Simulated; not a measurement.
# Si6Hf6S6, PBE: a self-consistent calculation at fixed positions

Program: an electronic-structure code (development build), plane waves with its own PAW datasets. The cell is a slab in vacuum. It was generated, and needn't be a real material.

## Input

Lengths are in Å, energies in eV and positions fractional. Keys for the starting density, mixing and convergence are left out.

```yaml
crystal:
  lattice:
    - [3.545987, 0.0, 0.0]
    - [-0.129926, 7.720038, 0.0]
    - [0.0, 0.0, 23.198199]
  atoms:
    - { symbol: Si, position: [0.953171, 0.022499, 0.103921] }
    - { symbol: Si, position: [0.016804, 0.995603, 0.267496] }
    - { symbol: Si, position: [0.000384, 0.012837, 0.407693] }
    - { symbol: Si, position: [0.490396, 0.985976, 0.042195] }
    - { symbol: Si, position: [0.442286, 0.996137, 0.188661] }
    - { symbol: Si, position: [0.470922, 0.003383, 0.341454] }
    - { symbol: Hf, position: [0.484553, 0.281772, 0.114812] }
    - { symbol: Hf, position: [0.486524, 0.280687, 0.268296] }
    - { symbol: Hf, position: [0.543765, 0.272093, 0.416005] }
    - { symbol: Hf, position: [0.979963, 0.727185, 0.039211] }
    - { symbol: Hf, position: [0.005102, 0.729553, 0.186567] }
    - { symbol: Hf, position: [0.985534, 0.717366, 0.340683] }
    - { symbol: S, position: [0.489186, 0.604348, 0.11219] }
    - { symbol: S, position: [0.513845, 0.622012, 0.263606] }
    - { symbol: S, position: [0.503654, 0.632869, 0.413078] }
    - { symbol: S, position: [0.966216, 0.378157, 0.042898] }
    - { symbol: S, position: [0.05825, 0.390659, 0.188433] }
    - { symbol: S, position: [0.987577, 0.384082, 0.33792] }
kpoints:
  mp_grid: { grid: [5, 3, 1], shift: [0.0, 0.0, 0.0] }
magnetization:
  spin_polarized: false
scf:
  occupations: { method: fermi_dirac }
  lower_state_search: "off"
hamiltonian:
  pseudopotentials: { kind: paw }
  xc: pbe
basis:
  ecutwfc: 420
```

## Result

- Free energy: -103567.7003 eV per cell, -5753.7611 eV per atom (its zero depends on the PAW datasets)
- Energy extrapolated to zero smearing: -103567.6159 eV per cell
- Valence electrons: 216
- k-points at the start of the run: 8
- Spin: not polarised

Electrons near each atom are the smooth valence density's integral over a sphere (radii in Å: Si 1.40, Hf 1.40, S 1.32). The spheres may overlap, only waves up to 11 Å⁻¹ are summed, and the values aren't ionic charges.

| Atom | Electrons |
|---|---|
| Si 1 | 3.82 |
| Si 2 | 3.71 |
| Si 3 | 3.56 |
| Si 4 | 3.60 |
| Si 5 | 3.61 |
| Si 6 | 3.88 |
| Hf 7 | 24.28 |
| Hf 8 | 24.14 |
| Hf 9 | 23.94 |
| Hf 10 | 23.97 |
| Hf 11 | 24.11 |
| Hf 12 | 24.18 |
| S 13 | 5.59 |
| S 14 | 5.57 |
| S 15 | 5.39 |
| S 16 | 5.41 |
| S 17 | 5.60 |
| S 18 | 5.63 |

Long-wave Fourier components of the smooth valence density, as the integral over the cell of the density times exp(-iG·r), in electrons:

| h k l | d, Å | Re | Im |
|---|---|---|---|
| 0 0 1 | 23.198 | 21.5 | -149 |
| 0 0 2 | 11.599 | -20.7 | -6.22 |
| 0 0 3 | 7.733 | 20.3 | -43.9 |
| 0 1 0 | 7.720 | -27.6 | 0.15 |
| 0 1 1 | 7.325 | -5.81 | 40.7 |
| 0 1 -1 | 7.325 | -0.06 | 0.95 |
| 0 1 2 | 6.427 | 11.9 | 3.50 |
| 0 1 -2 | 6.427 | -3.26 | 0.74 |
| 0 0 4 | 5.800 | -21.9 | -14.9 |
| 0 1 3 | 5.463 | -11.4 | 24.0 |
| 0 1 -3 | 5.463 | 6.46 | 13.9 |
| 0 0 5 | 4.640 | 10.9 | -13.8 |
| 0 1 4 | 4.637 | 16.8 | 12.7 |
| 0 1 -4 | 4.637 | -9.35 | 6.00 |

This state isn't known to be the ground state.
